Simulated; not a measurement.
# F6AuHg, a composed functional: a self-consistent calculation at fixed positions

Program: an electronic-structure code (development build), plane waves with its own PAW datasets. The cell is a known structure type with other elements put in, at an estimated volume. It was generated, and needn't be a real material.

## Input

Lengths are in Å, energies in eV and positions fractional. Keys for the starting density, mixing and convergence are left out.

```yaml
crystal:
  lattice:
    - [4.648548, 0.0, 0.0]
    - [-0.552822, 4.61556, 0.0]
    - [-0.552822, -0.622989, 4.573322]
  atoms:
    - { symbol: F, position: [0.272, 0.272, 0.861] }
    - { symbol: F, position: [0.861, 0.272, 0.272] }
    - { symbol: F, position: [0.272, 0.861, 0.272] }
    - { symbol: F, position: [0.728, 0.728, 0.139] }
    - { symbol: F, position: [0.728, 0.139, 0.728] }
    - { symbol: F, position: [0.139, 0.728, 0.728] }
    - { symbol: Au, position: [0.5, 0.5, 0.5] }
    - { symbol: Hg, position: [0.0, 0.0, 0.0] }
kpoints:
  mp_grid: { grid: [4, 4, 4], shift: [0.0, 0.0, 0.0] }
magnetization:
  spin_polarized: false
scf:
  occupations: { method: fermi_dirac }
  lower_state_search: "off"
hamiltonian:
  pseudopotentials: { kind: paw }
  xc: { exchange: { slater: 0.14, pbe: 0.86 }, correlation: pbe }
basis:
  ecutwfc: 420
```

## Result

- Free energy: -31672.8812 eV per cell, -3959.1102 eV per atom (its zero depends on the PAW datasets)
- Energy extrapolated to zero smearing: -31672.8322 eV per cell
- Valence electrons: 81
- k-points at the start of the run: 13
- Spin: not polarised

Electrons near each atom are the smooth valence density's integral over a sphere (radii in Å: F 0.96, Au 1.40, Hg 1.40). The spheres may overlap, only waves up to 11 Å⁻¹ are summed, and the values aren't ionic charges.

| Atom | Electrons |
|---|---|
| F 1 | 6.70 |
| F 2 | 6.70 |
| F 3 | 6.70 |
| F 4 | 6.70 |
| F 5 | 6.70 |
| F 6 | 6.70 |
| Au 7 | 17.36 |
| Hg 8 | 19.82 |

Long-wave Fourier components of the smooth valence density, as its integral over the cell times exp(-iG·r), in electrons:

| h k l | d, Å | Re | Im |
|---|---|---|---|
| 0 0 1 | 4.573 | 5.29 | 0.00 |
| 0 1 0 | 4.573 | 5.29 | 0.00 |
| 1 0 0 | 4.573 | 5.29 | 0.00 |
| 1 0 -1 | 3.477 | 18.5 | 0.00 |
| 1 -1 0 | 3.477 | 18.5 | 0.00 |
| 0 1 -1 | 3.477 | 18.5 | 0.00 |
| 0 1 1 | 3.035 | 28.1 | 0.00 |
| 1 1 0 | 3.035 | 28.1 | 0.00 |
| 1 0 1 | 3.035 | 28.1 | 0.00 |
| 1 -1 -1 | 2.768 | 9.59 | 0.00 |
| 1 1 -1 | 2.768 | 9.59 | 0.00 |
| 1 -1 1 | 2.768 | 9.59 | 0.00 |
| 1 1 1 | 2.343 | -22.0 | 0.00 |
| 0 0 2 | 2.287 | -0.78 | 0.00 |

This state isn't known to be the ground state.
